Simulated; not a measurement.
# Hf4Si4Pd4, a composed functional +U: a self-consistent calculation at fixed positions

Program: an electronic-structure code (development build), plane waves with its own PAW datasets. The cell is strained, with displaced atoms. It was generated, and needn't be a real material.

## Input

Lengths are in Å, energies in eV and positions fractional. Keys for the starting density, mixing and convergence are left out.

```yaml
crystal:
  lattice:
    - [6.612602, -0.095673, -0.117921]
    - [-0.056413, 3.939461, 0.079616]
    - [-0.13578, 0.15547, 7.660663]
  atoms:
    - { symbol: Hf, position: [0.027497, 0.291677, 0.181913] }
    - { symbol: Hf, position: [0.468, 0.718692, 0.656542] }
    - { symbol: Hf, position: [0.554557, 0.200271, 0.313564] }
    - { symbol: Hf, position: [0.980572, 0.738335, 0.822557] }
    - { symbol: Si, position: [0.799219, 0.292698, 0.664764] }
    - { symbol: Si, position: [0.6825, 0.789968, 0.158775] }
    - { symbol: Si, position: [0.273245, 0.224798, 0.88897] }
    - { symbol: Si, position: [0.27229, 0.773344, 0.407195] }
    - { symbol: Pd, position: [0.102508, 0.202971, 0.570914] }
    - { symbol: Pd, position: [0.38051, 0.761597, 0.069499] }
    - { symbol: Pd, position: [0.635367, 0.315247, 0.9989] }
    - { symbol: Pd, position: [0.849046, 0.643414, 0.441233] }
kpoints:
  mp_grid: { grid: [3, 5, 3], shift: [0.0, 0.5, 0.0] }
magnetization:
  spin_polarized: false
scf:
  occupations: { method: fermi_dirac, width: 0.0285 }
  lower_state_search: "off"
hamiltonian:
  pseudopotentials: { kind: paw }
  xc: { exchange: { pbe: 0.2, b88: 0.8 }, correlation: lyp }
  hubbard:
    projectors: all-electron-ortho-atomic
    sites: [{ species: Hf, l: d, u_eff: 4.73 }]
basis:
  ecutwfc: 420
```

## Result

- Free energy: -93424.8663 eV per cell, -7785.4055 eV per atom (its zero depends on the PAW datasets)
- Energy extrapolated to zero smearing: -93424.8609 eV per cell
- Valence electrons: 192
- k-points at the start of the run: 23
- Spin: not polarised

Electrons near each atom are the smooth valence density's integral over a sphere (radii in Å: Hf 1.40, Si 1.40, Pd 1.40). The spheres may overlap, only waves up to 11 Å⁻¹ are summed, and the values aren't ionic charges.

| Atom | Electrons |
|---|---|
| Hf 1 | 23.78 |
| Hf 2 | 24.02 |
| Hf 3 | 24.36 |
| Hf 4 | 24.02 |
| Si 5 | 4.27 |
| Si 6 | 4.77 |
| Si 7 | 3.75 |
| Si 8 | 3.91 |
| Pd 9 | 17.75 |
| Pd 10 | 17.91 |
| Pd 11 | 17.86 |
| Pd 12 | 17.78 |

Eigenvalues of the Hubbard occupation matrices (for one spin):

- Hf 1 5d: 0.20 0.22 0.25 0.36 0.40
- Hf 2 5d: 0.18 0.25 0.26 0.37 0.49
- Hf 3 5d: 0.19 0.25 0.33 0.39 0.49
- Hf 4 5d: 0.18 0.26 0.29 0.30 0.51

Long-wave Fourier components of the smooth valence density, as the integral over the cell of the density times exp(-iG·r), in electrons:

| h k l | d, Å | Re | Im |
|---|---|---|---|
| 0 0 1 | 7.652 | -1.10 | -7.83 |
| 1 0 0 | 6.608 | -0.11 | 6.32 |
| 1 0 -1 | 5.089 | -10.5 | -11.3 |
| 1 0 1 | 4.918 | 6.92 | 7.46 |
| 0 1 0 | 3.936 | -12.9 | 0.00 |
| 0 0 2 | 3.826 | -6.18 | -14.9 |
| 0 1 1 | 3.558 | -49.6 | -3.97 |
| 0 1 -1 | 3.445 | 43.6 | -0.05 |
| 1 -1 0 | 3.423 | -13.9 | -3.32 |
| 1 0 -2 | 3.362 | 19.6 | -6.61 |
| 1 1 0 | 3.341 | -0.89 | -17.3 |
| 2 0 0 | 3.304 | 60.2 | -5.78 |
| 1 0 2 | 3.262 | -32.4 | 11.1 |
| 1 -1 -1 | 3.188 | -19.4 | -22.7 |

This state isn't known to be the ground state.
